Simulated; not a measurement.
# Bi2Mg2Ba, r2SCAN: a self-consistent calculation at fixed positions

Program: an electronic-structure code (development build), plane waves with its own PAW datasets. The cell is strained, with displaced atoms. It was generated, and needn't be a real material.

## Input

Lengths are in Å, energies in eV and positions fractional. Keys for the starting density, mixing and convergence are left out.

```yaml
crystal:
  lattice:
    - [2.431061, 4.138579, -0.020424]
    - [-2.395519, 4.118059, -0.023569]
    - [0.005319, -0.04296, 8.227402]
  atoms:
    - { symbol: Bi, position: [0.325331, 0.317826, 0.264471] }
    - { symbol: Bi, position: [0.686738, 0.65436, 0.738971] }
    - { symbol: Mg, position: [0.30181, 0.343106, 0.6338] }
    - { symbol: Mg, position: [0.674663, 0.669527, 0.376047] }
    - { symbol: Ba, position: [0.990544, 0.993694, 0.000651] }
kpoints:
  mp_grid: { grid: [4, 4, 3], shift: [0.5, 0.5, 0.0] }
magnetization:
  spin_polarized: false
scf:
  occupations: { method: fermi_dirac }
  lower_state_search: "off"
hamiltonian:
  pseudopotentials: { kind: paw }
  xc: r2scan
basis:
  ecutwfc: 500
```

## Result

- Free energy: -34643.1973 eV per cell, -6928.6395 eV per atom (its zero depends on the PAW datasets)
- Energy extrapolated to zero smearing: -34643.1971 eV per cell
- Valence electrons: 60
- k-points at the start of the run: 24
- Spin: not polarised

Electrons near each atom are the smooth valence density's integral over a sphere (radii in Å: Bi 1.40, Mg 1.40, Ba 1.40). The spheres may overlap, only waves up to 11 Å⁻¹ are summed, and the values aren't ionic charges.

| Atom | Electrons |
|---|---|
| Bi 1 | 13.07 |
| Bi 2 | 13.10 |
| Mg 3 | 8.86 |
| Mg 4 | 8.84 |
| Ba 5 | 7.36 |

Long-wave Fourier components of the smooth valence density, as the integral over the cell of the density times exp(-iG·r), in electrons:

| h k l | d, Å | Re | Im |
|---|---|---|---|
| 0 0 1 | 8.227 | -6.70 | 0.38 |
| 1 0 0 | 4.182 | -9.78 | 0.22 |
| 0 1 0 | 4.151 | -13.3 | -0.38 |
| 1 1 0 | 4.128 | -16.3 | -0.40 |
| 0 0 2 | 4.114 | -16.3 | 0.46 |
| 1 0 -1 | 3.735 | 17.0 | -0.85 |
| 1 0 1 | 3.722 | 2.05 | 1.71 |
| 0 1 -1 | 3.716 | 18.3 | 1.99 |
| 1 1 -1 | 3.705 | 5.01 | 0.58 |
| 0 1 1 | 3.696 | 3.54 | -2.12 |
| 1 1 1 | 3.674 | 18.4 | 1.07 |
| 1 0 -2 | 2.939 | 20.5 | 1.93 |
| 0 1 -2 | 2.932 | 20.9 | 0.99 |
| 1 1 -2 | 2.929 | 3.22 | 0.08 |

This state isn't known to be the ground state.
